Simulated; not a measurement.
# CuCoP2O7, PBE: a self-consistent calculation at fixed positions

Program: an electronic-structure code (development build), plane waves with its own PAW datasets. The cell is disordered. It was generated, and needn't be a real material.

## Input

Lengths are in Å, energies in eV and positions fractional. Keys for the starting density, mixing and convergence are left out.

```yaml
crystal:
  lattice:
    - [4.696756, -0.439216, -0.29681]
    - [0.409789, 4.910876, 0.356357]
    - [-0.262736, 0.808106, 5.218155]
  atoms:
    - { symbol: Cu, position: [0.082027, 0.838888, 0.823121] }
    - { symbol: Co, position: [0.24538, 0.589539, 0.40597] }
    - { symbol: P, position: [0.1126, 0.315763, 0.932854] }
    - { symbol: P, position: [0.544743, 0.223524, 0.255304] }
    - { symbol: O, position: [0.807557, 0.918656, 0.149129] }
    - { symbol: O, position: [0.785365, 0.686647, 0.484744] }
    - { symbol: O, position: [0.537459, 0.79809, 0.696153] }
    - { symbol: O, position: [0.924277, 0.241886, 0.521052] }
    - { symbol: O, position: [0.70346, 0.59799, 0.024995] }
    - { symbol: O, position: [0.431465, 0.171997, 0.663556] }
    - { symbol: O, position: [0.13104, 0.054921, 0.325664] }
kpoints:
  mp_grid: { grid: [4, 4, 4], shift: [0.0, 0.5, 0.5] }
magnetization:
  spin_polarized: false
scf:
  occupations: { method: fermi_dirac }
  lower_state_search: "off"
hamiltonian:
  pseudopotentials: { kind: paw }
  xc: pbe
basis:
  ecutwfc: 420
```

## Result

- Free energy: -17207.1270 eV per cell, -1564.2843 eV per atom (its zero depends on the PAW datasets)
- Energy extrapolated to zero smearing: -17206.9540 eV per cell
- Valence electrons: 88
- k-points at the start of the run: 32
- Spin: not polarised

Electrons near each atom are the smooth valence density's integral over a sphere (radii in Å: Cu 1.40, Co 1.39, P 1.39, O 0.95). The spheres may overlap, only waves up to 11 Å⁻¹ are summed, and the values aren't ionic charges.

| Atom | Electrons |
|---|---|
| Cu 1 | 18.21 |
| Co 2 | 16.04 |
| P 3 | 4.14 |
| P 4 | 4.27 |
| O 5 | 5.33 |
| O 6 | 5.31 |
| O 7 | 5.29 |
| O 8 | 5.38 |
| O 9 | 5.36 |
| O 10 | 5.35 |
| O 11 | 5.41 |

Long-wave Fourier components of the smooth valence density, as its integral over the cell times exp(-iG·r), in electrons:

| h k l | d, Å | Re | Im |
|---|---|---|---|
| 0 0 1 | 5.118 | -11.1 | 4.99 |
| 0 1 0 | 4.820 | 3.07 | 19.8 |
| 1 0 0 | 4.689 | 14.2 | -11.5 |
| 0 1 1 | 3.969 | 0.82 | 13.9 |
| 1 0 -1 | 3.696 | 1.46 | 5.84 |
| 1 1 0 | 3.384 | 9.92 | 9.79 |
| 1 -1 0 | 3.339 | 5.54 | -4.71 |
| 1 0 1 | 3.260 | 5.91 | 11.6 |
| 0 1 -1 | 3.179 | 15.9 | -5.60 |
| 1 -1 -1 | 3.167 | -6.97 | -12.0 |
| 1 1 1 | 2.908 | 3.49 | 0.33 |
| 1 1 -1 | 2.744 | -0.80 | -4.02 |
| 0 0 2 | 2.559 | -1.00 | 14.3 |
| 1 -1 1 | 2.531 | 22.6 | -15.7 |

This state isn't known to be the ground state.
